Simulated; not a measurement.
# O6NiMoSr2, r2SCAN: a self-consistent calculation at fixed positions

Program: an electronic-structure code (development build), plane waves with its own PAW datasets. The cell is strained, with displaced atoms. It was generated, and needn't be a real material.

## Input

Lengths are in Å, energies in eV and positions fractional. Keys for the starting density, mixing and convergence are left out.

```yaml
crystal:
  lattice:
    - [0.016972, 5.618251, 0.013292]
    - [5.578804, 0.016972, -0.020587]
    - [2.812534, 2.808156, -4.002685]
  atoms:
    - { symbol: O, position: [0.245347, 0.254877, 0.511351] }
    - { symbol: O, position: [0.776405, 0.756118, 0.469045] }
    - { symbol: Ni, position: [0.478788, 0.495361, 0.013983] }
    - { symbol: Mo, position: [0.009644, 5.9e-05, 0.999594] }
    - { symbol: Sr, position: [0.754552, 0.254932, 0.487763] }
    - { symbol: Sr, position: [0.266593, 0.739073, 0.475067] }
    - { symbol: O, position: [0.215299, 0.265342, 0.00148] }
    - { symbol: O, position: [0.258843, 0.774434, 0.002585] }
    - { symbol: O, position: [0.787449, 0.737004, 0.985349] }
    - { symbol: O, position: [0.707141, 0.194789, 0.029413] }
kpoints:
  mp_grid: { grid: [4, 4, 5], shift: [0.5, 0.0, 0.5] }
magnetization:
  spin_polarized: false
scf:
  occupations: { method: fermi_dirac, width: 0.0225 }
  lower_state_search: "off"
hamiltonian:
  pseudopotentials: { kind: paw }
  xc: r2scan
basis:
  ecutwfc: 500
```

## Result

- Free energy: -21342.5123 eV per cell, -2134.2512 eV per atom (its zero depends on the PAW datasets)
- Energy extrapolated to zero smearing: -21342.5076 eV per cell
- Valence electrons: 88
- k-points at the start of the run: 40
- Spin: not polarised

Electrons near each atom are the smooth valence density's integral over a sphere (radii in Å: O 0.95, Ni 1.38, Mo 1.40, Sr 1.40). The spheres may overlap, only waves up to 11 Å⁻¹ are summed, and the values aren't ionic charges.

| Atom | Electrons |
|---|---|
| O 1 | 5.74 |
| O 2 | 5.75 |
| Ni 3 | 17.74 |
| Mo 4 | 13.69 |
| Sr 5 | 8.00 |
| Sr 6 | 8.03 |
| O 7 | 5.76 |
| O 8 | 5.78 |
| O 9 | 5.70 |
| O 10 | 5.71 |

Long-wave Fourier components of the smooth valence density, as its integral over the cell times exp(-iG·r), in electrons:

| h k l | d, Å | Re | Im |
|---|---|---|---|
| 1 0 0 | 4.608 | -4.00 | -2.88 |
| 0 1 1 | 4.591 | -2.45 | 1.07 |
| 1 0 1 | 4.587 | -3.97 | -1.14 |
| 0 1 0 | 4.560 | -4.30 | -0.20 |
| 0 0 1 | 3.999 | 22.6 | -3.99 |
| 1 1 1 | 3.971 | 21.9 | 0.04 |
| 1 -1 0 | 3.947 | 22.0 | 1.55 |
| 1 -1 -1 | 2.821 | 19.2 | -0.16 |
| 1 1 2 | 2.820 | 19.6 | 0.28 |
| 1 1 0 | 2.815 | 19.0 | 3.93 |
| 2 0 1 | 2.809 | 20.6 | -0.44 |
| 1 -1 1 | 2.797 | 19.6 | 0.93 |
| 0 2 1 | 2.789 | 20.5 | -0.11 |
| 1 0 -1 | 2.413 | -6.91 | -3.36 |

This state isn't known to be the ground state.
